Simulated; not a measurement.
# Eu2Ni4C8, a composed functional: a self-consistent calculation at fixed positions

Program: an electronic-structure code (development build), plane waves with its own PAW datasets. The cell is a known structure type with other elements put in, then strained and with its atoms displaced. It was generated, and needn't be a real material.

## Input

Lengths are in Å, energies in eV and positions fractional. Keys for the starting density, mixing and convergence are left out.

```yaml
crystal:
  lattice:
    - [-4.558911, 0.047503, -0.009092]
    - [2.296052, -0.053856, 8.260357]
    - [2.23573, 4.148664, -0.010635]
  atoms:
    - { symbol: Eu, position: [0.614279, 0.254344, 0.253135] }
    - { symbol: Eu, position: [0.375506, 0.743449, 0.739315] }
    - { symbol: Ni, position: [0.014248, 0.016767, 0.260713] }
    - { symbol: Ni, position: [0.236169, 0.49019, 0.236951] }
    - { symbol: Ni, position: [0.995638, 0.982186, 0.745613] }
    - { symbol: Ni, position: [0.769279, 0.512377, 0.751057] }
    - { symbol: C, position: [0.31635, 0.139214, 0.623686] }
    - { symbol: C, position: [0.818544, 0.143916, 0.86287] }
    - { symbol: C, position: [0.044029, 0.360293, 0.856493] }
    - { symbol: C, position: [0.30863, 0.36491, 0.641428] }
    - { symbol: C, position: [0.660991, 0.859663, 0.343513] }
    - { symbol: C, position: [0.187036, 0.857224, 0.13603] }
    - { symbol: C, position: [0.94915, 0.638729, 0.14531] }
    - { symbol: C, position: [0.68581, 0.639933, 0.365463] }
kpoints:
  mp_grid: { grid: [5, 2, 4], shift: [0.0, 0.5, 0.0] }
magnetization:
  spin_polarized: false
scf:
  occupations: { method: fermi_dirac }
  lower_state_search: "off"
hamiltonian:
  pseudopotentials: { kind: paw }
  xc: { exchange: slater, correlation: pbe }
basis:
  ecutwfc: 420
```

## Result

- Free energy: -41842.4277 eV per cell, -2988.7448 eV per atom (its zero depends on the PAW datasets)
- Energy extrapolated to zero smearing: -41841.6239 eV per cell
- Valence electrons: 138
- k-points at the start of the run: 20
- Spin: not polarised

Electrons near each atom are the smooth valence density's integral over a sphere (radii in Å: Eu 1.40, Ni 1.38, C 1.06). The spheres may overlap, only waves up to 11 Å⁻¹ are summed, and the values aren't ionic charges.

| Atom | Electrons |
|---|---|
| Eu 1 | 14.75 |
| Eu 2 | 14.76 |
| Ni 3 | 18.62 |
| Ni 4 | 18.58 |
| Ni 5 | 18.47 |
| Ni 6 | 18.59 |
| C 7 | 3.60 |
| C 8 | 3.49 |
| C 9 | 3.65 |
| C 10 | 3.51 |
| C 11 | 3.54 |
| C 12 | 3.54 |
| C 13 | 3.58 |
| C 14 | 3.58 |

Long-wave Fourier components of the smooth valence density, as its integral over the cell times exp(-iG·r), in electrons:

| h k l | d, Å | Re | Im |
|---|---|---|---|
| 0 1 0 | 8.256 | -1.41 | 0.44 |
| 0 0 1 | 4.172 | -1.23 | -0.25 |
| 0 2 0 | 4.128 | 31.7 | -0.61 |
| 1 -1 0 | 3.927 | 16.3 | -1.11 |
| 1 0 0 | 3.914 | 18.9 | -1.70 |
| 1 0 -1 | 3.856 | 17.8 | -1.86 |
| 1 -1 -1 | 3.856 | -17.4 | 1.59 |
| 0 1 -1 | 3.734 | 12.5 | 0.12 |
| 0 1 1 | 3.712 | -17.6 | -0.81 |
| 1 -2 0 | 3.265 | 36.2 | -0.64 |
| 1 1 0 | 3.244 | 30.9 | -0.64 |
| 1 1 -1 | 3.217 | -33.0 | 1.30 |
| 1 -2 -1 | 3.217 | 27.6 | -0.64 |
| 0 2 -1 | 2.945 | 1.53 | 0.58 |

This state isn't known to be the ground state.
